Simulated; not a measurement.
# Sr2Ca2Bi4, r2SCAN: a self-consistent calculation at fixed positions

Program: an electronic-structure code (development build), plane waves with its own PAW datasets. The cell is a known structure type with other elements put in, at an estimated volume. It was generated, and needn't be a real material.

## Input

Lengths are in Å, energies in eV and positions fractional. Keys for the starting density, mixing and convergence are left out.

```yaml
crystal:
  lattice:
    - [4.818537, 0.0, 0.0]
    - [0.0, 4.818537, 0.0]
    - [0.0, 0.0, 11.864308]
  atoms:
    - { symbol: Sr, position: [0.0, 0.5, 0.724] }
    - { symbol: Sr, position: [0.5, 0.0, 0.276] }
    - { symbol: Ca, position: [0.0, 0.0, 0.0] }
    - { symbol: Ca, position: [0.5, 0.5, 0.0] }
    - { symbol: Bi, position: [0.0, 0.0, 0.5] }
    - { symbol: Bi, position: [0.5, 0.5, 0.5] }
    - { symbol: Bi, position: [0.0, 0.5, 0.1615] }
    - { symbol: Bi, position: [0.5, 0.0, 0.8385] }
kpoints:
  mp_grid: { grid: [4, 4, 2], shift: [0.0, 0.0, 0.0] }
magnetization:
  spin_polarized: false
scf:
  occupations: { method: gaussian, width: 0.1203 }
  lower_state_search: "off"
hamiltonian:
  pseudopotentials: { kind: paw }
  xc: r2scan
basis:
  ecutwfc: 500
```

## Result

- Free energy: -60404.0359 eV per cell, -7550.5045 eV per atom (its zero depends on the PAW datasets)
- Energy extrapolated to zero smearing: -60404.0165 eV per cell
- Valence electrons: 100
- k-points at the start of the run: 12
- Spin: not polarised

Electrons near each atom are the smooth valence density's integral over a sphere (radii in Å: Sr 1.40, Ca 1.40, Bi 1.40). The spheres may overlap, only waves up to 11 Å⁻¹ are summed, and the values aren't ionic charges.

| Atom | Electrons |
|---|---|
| Sr 1 | 7.97 |
| Sr 2 | 7.97 |
| Ca 3 | 8.54 |
| Ca 4 | 8.54 |
| Bi 5 | 12.81 |
| Bi 6 | 12.81 |
| Bi 7 | 13.08 |
| Bi 8 | 13.08 |

Long-wave Fourier components of the smooth valence density, as its integral over the cell times exp(-iG·r), in electrons:

| h k l | d, Å | Re | Im |
|---|---|---|---|
| 0 0 1 | 11.864 | 2.36 | 0.00 |
| 0 0 2 | 5.932 | 15.7 | 0.00 |
| 0 1 1 | 4.464 | 0.00 | 5.95 |
| 0 1 -1 | 4.464 | 0.00 | -5.95 |
| 1 0 1 | 4.464 | 0.00 | -5.95 |
| 1 0 -1 | 4.464 | 0.00 | 5.95 |
| 0 0 3 | 3.955 | -21.1 | 0.00 |
| 0 1 2 | 3.740 | 0.00 | 21.4 |
| 0 1 -2 | 3.740 | 0.00 | -21.4 |
| 1 0 2 | 3.740 | 0.00 | -21.4 |
| 1 0 -2 | 3.740 | 0.00 | 21.4 |
| 1 1 0 | 3.407 | 1.76 | 0.00 |
| 1 -1 0 | 3.407 | 1.76 | 0.00 |
| 1 1 1 | 3.275 | -12.9 | 0.00 |

This state isn't known to be the ground state.
